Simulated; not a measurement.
# I2Yb2O5PbV, a composed functional: a self-consistent calculation at fixed positions

Program: an electronic-structure code (development build), plane waves with its own PAW datasets. The cell is a stack of two films. It was generated, and needn't be a real material.

## Input

Lengths are in Å, energies in eV and positions fractional. Keys for the starting density, mixing and convergence are left out.

```yaml
crystal:
  lattice:
    - [3.829366, 0.003231, -0.000432]
    - [0.003231, 3.82772, 0.000982]
    - [-0.001613, 0.003666, 14.315518]
  atoms:
    - { symbol: I, position: [0.739213, 0.613355, 0.484683], spin: 0.0 }
    - { symbol: I, position: [0.214652, 0.107886, 0.301189], spin: 0.0 }
    - { symbol: Yb, position: [0.709141, 0.614434, 0.193732], spin: 1.0 }
    - { symbol: Yb, position: [0.219993, 0.120341, 0.573578], spin: 1.0 }
    - { symbol: O, position: [0.200105, 0.643618, 0.068328], spin: 0.0 }
    - { symbol: O, position: [0.700627, 0.096742, 0.067471], spin: 0.0 }
    - { symbol: Pb, position: [0.784289, 0.330376, 0.729592], spin: 0.0 }
    - { symbol: V, position: [0.302943, 0.826081, 0.908393], spin: 2.0 }
    - { symbol: O, position: [0.2832, 0.833648, 0.79317], spin: 0.0 }
    - { symbol: O, position: [0.288618, 0.390206, 0.943879], spin: 0.0 }
    - { symbol: O, position: [0.812614, 0.865643, 0.945029], spin: 0.0 }
kpoints:
  mp_grid: { grid: [5, 5, 2], shift: [0.0, 0.0, 0.0] }
magnetization:
  spin_polarized: true
scf:
  occupations: { method: fermi_dirac }
hamiltonian:
  pseudopotentials: { kind: paw }
  xc: { exchange: { rpbe: 0.58, pbe: 0.42 }, correlation: lyp }
basis:
  ecutwfc: 420
```

## Result

- Free energy: -60269.6922 eV per cell, -5479.0629 eV per atom (its zero depends on the PAW datasets)
- Energy extrapolated to zero smearing: -60269.5625 eV per cell
- Valence electrons: 139
- k-points at the start of the run: 26
- Spin: collinear
- Total spin moment of the cell: about 2.8 μB

Electrons near each atom are the smooth valence density's integral over a sphere (radii in Å: I 1.40, Yb 1.40, O 0.95, Pb 1.40, V 1.40). The spheres may overlap, only waves up to 11 Å⁻¹ are summed, and the values aren't ionic charges. The spin moments are the program's own, from other spheres that don't overlap.

| Atom | Electrons | Spin moment, μB |
|---|---|---|
| I 1 | 15.28 | -0.01 |
| I 2 | 15.26 | 0.01 |
| Yb 3 | 21.95 | 0.25 |
| Yb 4 | 22.22 | -0.02 |
| O 5 | 5.33 | 0.94 |
| O 6 | 5.28 | 1.03 |
| Pb 7 | 11.95 | -0.04 |
| V 8 | 13.70 | -0.04 |
| O 9 | 5.71 | 0.03 |
| O 10 | 5.58 | 0.15 |
| O 11 | 5.52 | 0.30 |

Long-wave Fourier components of the smooth valence density, as its integral over the cell times exp(-iG·r), in electrons:

| h k l | d, Å | Re | Im |
|---|---|---|---|
| 0 0 1 | 14.316 | -2.02 | -3.65 |
| 0 0 2 | 7.158 | 3.75 | -10.6 |
| 0 0 3 | 4.772 | -16.0 | 29.3 |
| 1 0 0 | 3.829 | -0.73 | -5.17 |
| 0 1 0 | 3.828 | 2.67 | 6.00 |
| 1 0 -1 | 3.700 | -22.6 | 1.16 |
| 1 0 1 | 3.699 | 8.50 | 7.08 |
| 0 1 1 | 3.698 | 4.48 | 31.3 |
| 0 1 -1 | 3.697 | -15.6 | 9.91 |
| 0 0 4 | 3.579 | 15.9 | 0.31 |
| 1 0 -2 | 3.377 | -12.7 | -9.25 |
| 1 0 2 | 3.376 | 15.1 | -12.5 |
| 0 1 2 | 3.376 | -3.87 | 11.2 |
| 0 1 -2 | 3.375 | 16.2 | -2.38 |

This state isn't known to be the ground state.
